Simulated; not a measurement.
# Sc4Ga4W2, a composed functional: a self-consistent calculation at fixed positions

Program: an electronic-structure code (development build), plane waves with its own PAW datasets. The cell is a known structure type with other elements put in, then strained and with its atoms displaced. It was generated, and needn't be a real material.

## Input

Lengths are in Å, energies in eV and positions fractional. Keys for the starting density, mixing and convergence are left out.

```yaml
crystal:
  lattice:
    - [7.278648, 0.009313, 0.002639]
    - [0.009313, 7.294118, -0.018762]
    - [0.001444, -0.010266, 3.989366]
  atoms:
    - { symbol: Sc, position: [0.164374, 0.69849, 0.446985] }
    - { symbol: Sc, position: [0.378199, 0.191966, 0.614277] }
    - { symbol: Sc, position: [0.832762, 0.350669, 0.494648] }
    - { symbol: Sc, position: [0.664389, 0.850362, 0.554317] }
    - { symbol: Ga, position: [0.368417, 0.9147, 0.065506] }
    - { symbol: Ga, position: [0.096505, 0.365155, 0.983331] }
    - { symbol: Ga, position: [0.626311, 0.129436, 0.010377] }
    - { symbol: Ga, position: [0.913062, 0.649811, 0.966414] }
    - { symbol: W, position: [0.001188, 0.004022, 0.979833] }
    - { symbol: W, position: [0.542519, 0.491918, 0.03071] }
kpoints:
  mp_grid: { grid: [2, 2, 3], shift: [0, 0, 0] }
magnetization:
  spin_polarized: false
scf:
  occupations: { method: fermi_dirac }
hamiltonian:
  pseudopotentials: { kind: paw }
  xc:
    exchange: pbe
    correlation: pbe
    exx: { coeff: 0.484, omega: 0.334 }
basis:
  ecutwfc: 420
```

## Result

The hybrid ran on the mesh above. Its free energy and density were then corrected to a 3×3×5 mesh, by adding the change that a PBE run showed between the two meshes.

- Free energy: -44452.0484 eV per cell, -4445.2048 eV per atom (its zero depends on the PAW datasets)
- Valence electrons: 124
- k-points at the start of the run: 8
- Spin: not polarised

Electrons near each atom are the smooth valence density's integral over a sphere (radii in Å: Sc 1.40, Ga 1.40, W 1.40). The spheres may overlap, only waves up to 11 Å⁻¹ are summed, and the values aren't ionic charges.

| Atom | Electrons |
|---|---|
| Sc 1 | 9.33 |
| Sc 2 | 9.45 |
| Sc 3 | 9.34 |
| Sc 4 | 9.26 |
| Ga 5 | 12.24 |
| Ga 6 | 12.15 |
| Ga 7 | 12.42 |
| Ga 8 | 12.30 |
| W 9 | 11.98 |
| W 10 | 11.94 |

Long-wave Fourier components of the smooth valence density, as its integral over the cell times exp(-iG·r), in electrons:

| h k l | d, Å | Re | Im |
|---|---|---|---|
| 0 1 0 | 7.294 | 3.98 | -2.73 |
| 1 0 0 | 7.279 | 1.84 | 4.04 |
| 1 1 0 | 5.159 | -8.73 | 2.36 |
| 1 -1 0 | 5.146 | -13.2 | -9.73 |
| 0 0 1 | 3.989 | 31.5 | 2.74 |
| 0 2 0 | 3.647 | 1.90 | 4.36 |
| 2 0 0 | 3.639 | 13.4 | -4.43 |
| 0 1 -1 | 3.508 | -2.11 | -4.62 |
| 1 0 1 | 3.499 | 0.88 | 1.98 |
| 1 0 -1 | 3.497 | 7.07 | -2.92 |
| 0 1 1 | 3.493 | 8.08 | -2.91 |
| 1 2 0 | 3.264 | 0.36 | 2.88 |
| 2 1 0 | 3.260 | -7.70 | 1.01 |
| 1 -2 0 | 3.257 | -10.4 | 1.06 |

This state isn't known to be the ground state.
